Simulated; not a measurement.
# CoS4Lu2, revPBE: a self-consistent calculation at fixed positions

Program: an electronic-structure code (development build), plane waves with its own PAW datasets. The cell is a known structure type with other elements put in, then strained and with its atoms displaced. It was generated, and needn't be a real material.

## Input

Lengths are in Å, energies in eV and positions fractional. Keys for the starting density, mixing and convergence are left out.

```yaml
crystal:
  lattice:
    - [0.001221, 3.433715, 0.002812]
    - [3.872867, -1.711052, 5.398999]
    - [2.989835, -0.003367, -5.401159]
  atoms:
    - { symbol: Co, position: [0.979719, 0.008665, 0.987445] }
    - { symbol: S, position: [0.358249, 0.712065, 0.004905] }
    - { symbol: S, position: [0.610197, 0.270098, 0.971119] }
    - { symbol: S, position: [0.121291, 0.212113, 0.433178] }
    - { symbol: S, position: [0.886846, 0.778759, 0.572665] }
    - { symbol: Lu, position: [0.24721, 0.504423, 0.291201] }
    - { symbol: Lu, position: [0.72987, 0.530112, 0.728391] }
kpoints:
  mp_grid: { grid: [5, 3, 3], shift: [0.5, 0.0, 0.0] }
magnetization:
  spin_polarized: false
scf:
  occupations: { method: cold, width: 0.0139 }
  lower_state_search: "off"
hamiltonian:
  pseudopotentials: { kind: paw }
  xc: revpbe
basis:
  ecutwfc: 420
```

## Result

- Free energy: -38236.0630 eV per cell, -5462.2947 eV per atom (its zero depends on the PAW datasets)
- Energy extrapolated to zero smearing: -38236.0630 eV per cell
- Valence electrons: 91
- k-points at the start of the run: 23
- Spin: not polarised

Electrons near each atom are the smooth valence density's integral over a sphere (radii in Å: Co 1.39, S 1.32, Lu 1.40). The spheres may overlap, only waves up to 11 Å⁻¹ are summed, and the values aren't ionic charges.

| Atom | Electrons |
|---|---|
| Co 1 | 16.41 |
| S 2 | 5.64 |
| S 3 | 5.46 |
| S 4 | 5.43 |
| S 5 | 5.69 |
| Lu 6 | 23.25 |
| Lu 7 | 23.58 |

Long-wave Fourier components of the smooth valence density, as its integral over the cell times exp(-iG·r), in electrons:

| h k l | d, Å | Re | Im |
|---|---|---|---|
| 0 1 0 | 6.004 | -28.3 | 3.89 |
| 0 0 1 | 5.577 | 7.43 | 2.64 |
| 0 1 -1 | 5.401 | 26.6 | -2.35 |
| 0 1 1 | 3.420 | 13.0 | -0.53 |
| 1 0 0 | 3.303 | 11.3 | 1.03 |
| 1 -1 0 | 3.300 | 19.2 | 2.79 |
| 0 2 -1 | 3.299 | 0.82 | -0.26 |
| 0 1 -2 | 3.084 | 38.0 | -2.25 |
| 0 2 0 | 3.002 | 35.8 | -9.61 |
| 1 0 -1 | 3.002 | 41.0 | 5.05 |
| 1 -1 1 | 2.999 | 39.4 | 7.05 |
| 0 0 2 | 2.789 | -10.8 | 6.22 |
| 1 0 1 | 2.705 | -27.1 | 1.69 |
| 1 -1 -1 | 2.704 | -26.5 | -6.21 |

This state isn't known to be the ground state.
